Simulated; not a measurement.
# Hg3Ge2S8K2, PBE: a self-consistent calculation at fixed positions

Program: an electronic-structure code (development build), plane waves with its own PAW datasets. The cell is strained, with displaced atoms. It was generated, and needn't be a real material.

## Input

Lengths are in Å, energies in eV and positions fractional. Keys for the starting density, mixing and convergence are left out.

```yaml
crystal:
  lattice:
    - [4.916619, 4.278963, -0.010218]
    - [4.918324, -4.280919, -0.014757]
    - [0.825877, -0.005389, -9.905669]
  atoms:
    - { symbol: Hg, position: [0.635085, 0.379103, 0.502276] }
    - { symbol: Hg, position: [0.156284, 0.836493, 0.512628] }
    - { symbol: Hg, position: [0.477685, 0.53416, 0.002865] }
    - { symbol: Ge, position: [0.11079, 0.416088, 0.276796] }
    - { symbol: Ge, position: [0.571119, 0.896843, 0.724812] }
    - { symbol: S, position: [0.23481, 0.260926, 0.456472] }
    - { symbol: S, position: [0.720487, 0.757311, 0.54619] }
    - { symbol: S, position: [0.251241, 0.276304, 0.085756] }
    - { symbol: S, position: [0.732333, 0.75299, 0.921998] }
    - { symbol: S, position: [0.768227, 0.405363, 0.256295] }
    - { symbol: S, position: [0.59884, 0.243775, 0.741997] }
    - { symbol: S, position: [0.148163, 0.748719, 0.254382] }
    - { symbol: S, position: [0.225484, 0.834562, 0.753827] }
    - { symbol: K, position: [0.643586, 0.930249, 0.241464] }
    - { symbol: K, position: [0.057204, 0.381598, 0.780013] }
kpoints:
  mp_grid: { grid: [3, 3, 2], shift: [0.0, 0.0, 0.0] }
magnetization:
  spin_polarized: false
scf:
  occupations: { method: fermi_dirac }
  lower_state_search: "off"
hamiltonian:
  pseudopotentials: { kind: paw }
  xc: pbe
basis:
  ecutwfc: 420
```

## Result

- Free energy: -60330.1552 eV per cell, -4022.0103 eV per atom (its zero depends on the PAW datasets)
- Energy extrapolated to zero smearing: -60330.1551 eV per cell
- Valence electrons: 154
- k-points at the start of the run: 10
- Spin: not polarised

Electrons near each atom are the smooth valence density's integral over a sphere (radii in Å: Hg 1.40, Ge 1.40, S 1.32, K 1.40). The spheres may overlap, only waves up to 11 Å⁻¹ are summed, and the values aren't ionic charges.

| Atom | Electrons |
|---|---|
| Hg 1 | 18.53 |
| Hg 2 | 18.48 |
| Hg 3 | 18.56 |
| Ge 4 | 13.42 |
| Ge 5 | 13.15 |
| S 6 | 5.35 |
| S 7 | 5.36 |
| S 8 | 5.31 |
| S 9 | 5.27 |
| S 10 | 5.30 |
| S 11 | 5.27 |
| S 12 | 5.28 |
| S 13 | 5.26 |
| K 14 | 7.81 |
| K 15 | 7.82 |

Long-wave Fourier components of the smooth valence density, as its integral over the cell times exp(-iG·r), in electrons:

| h k l | d, Å | Re | Im |
|---|---|---|---|
| 0 0 1 | 9.903 | -22.8 | 1.13 |
| 0 1 0 | 6.448 | -22.9 | 7.67 |
| 1 0 0 | 6.446 | -19.5 | -4.45 |
| 0 1 1 | 5.550 | -24.6 | 16.6 |
| 1 0 1 | 5.545 | -22.1 | -16.0 |
| 1 0 -1 | 5.270 | -5.56 | 14.0 |
| 0 1 -1 | 5.268 | -2.91 | -15.4 |
| 0 0 2 | 4.952 | 7.92 | -1.61 |
| 1 1 0 | 4.899 | 8.00 | -1.35 |
| 1 1 1 | 4.549 | -5.98 | 2.24 |
| 1 -1 0 | 4.280 | -1.56 | -0.02 |
| 1 1 -1 | 4.249 | -19.6 | -2.06 |
| 0 1 2 | 4.040 | -13.3 | -3.46 |
| 1 0 2 | 4.037 | -16.3 | 5.81 |

This state isn't known to be the ground state.
